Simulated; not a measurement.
# Sc2Se2, r2SCAN: a self-consistent calculation at fixed positions

Program: an electronic-structure code (development build), plane waves with its own PAW datasets. The cell is a known structure type with other elements put in, at an estimated volume. It was generated, and needn't be a real material.

## Input

Lengths are in Å, energies in eV and positions fractional. Keys for the starting density, mixing and convergence are left out.

```yaml
crystal:
  lattice:
    - [2.005965, 3.474432, 0.0]
    - [-2.005965, 3.474432, 0.0]
    - [0.0, 0.0, 5.691109]
  atoms:
    - { symbol: Sc, position: [0.0, 0.0, 0.0] }
    - { symbol: Sc, position: [0.0, 0.0, 0.5] }
    - { symbol: Se, position: [0.33333, 0.33334, 0.25] }
    - { symbol: Se, position: [0.66666, 0.66667, 0.75] }
kpoints:
  mp_grid: { grid: [5, 5, 3], shift: [0.0, 0.0, 0.0] }
magnetization:
  spin_polarized: false
scf:
  occupations: { method: methfessel_paxton, width: 0.0366 }
  lower_state_search: "off"
hamiltonian:
  pseudopotentials: { kind: paw }
  xc: r2scan
basis:
  ecutwfc: 500
```

## Result

- Free energy: -15244.1916 eV per cell, -3811.0479 eV per atom (its zero depends on the PAW datasets)
- Energy extrapolated to zero smearing: -15244.1915 eV per cell
- Valence electrons: 54
- k-points at the start of the run: 10
- Spin: not polarised

Electrons near each atom are the smooth valence density's integral over a sphere (radii in Å: Sc 1.40, Se 1.40). The spheres may overlap, only waves up to 11 Å⁻¹ are summed, and the values aren't ionic charges.

| Atom | Electrons |
|---|---|
| Sc 1 | 9.73 |
| Sc 2 | 9.73 |
| Se 3 | 15.28 |
| Se 4 | 15.28 |

Long-wave Fourier components of the smooth valence density, as the integral over the cell of the density times exp(-iG·r), in electrons:

| h k l | d, Å | Re | Im |
|---|---|---|---|
| 0 1 0 | 3.474 | 2.40 | 0.00 |
| 1 0 0 | 3.474 | 2.40 | 0.00 |
| 1 1 0 | 3.474 | 2.40 | 0.00 |
| 0 1 1 | 2.966 | -18.8 | 0.00 |
| 0 1 -1 | 2.966 | 18.8 | 0.00 |
| 1 0 1 | 2.966 | -18.8 | 0.00 |
| 1 0 -1 | 2.966 | 18.8 | 0.00 |
| 1 1 1 | 2.966 | 18.8 | 0.00 |
| 1 1 -1 | 2.966 | -18.8 | 0.00 |
| 0 0 2 | 2.846 | -9.30 | 0.00 |
| 0 1 2 | 2.201 | 17.6 | 0.00 |
| 0 1 -2 | 2.201 | 17.6 | 0.00 |
| 1 0 2 | 2.201 | 17.6 | 0.00 |
| 1 0 -2 | 2.201 | 17.6 | 0.00 |

This state isn't known to be the ground state.
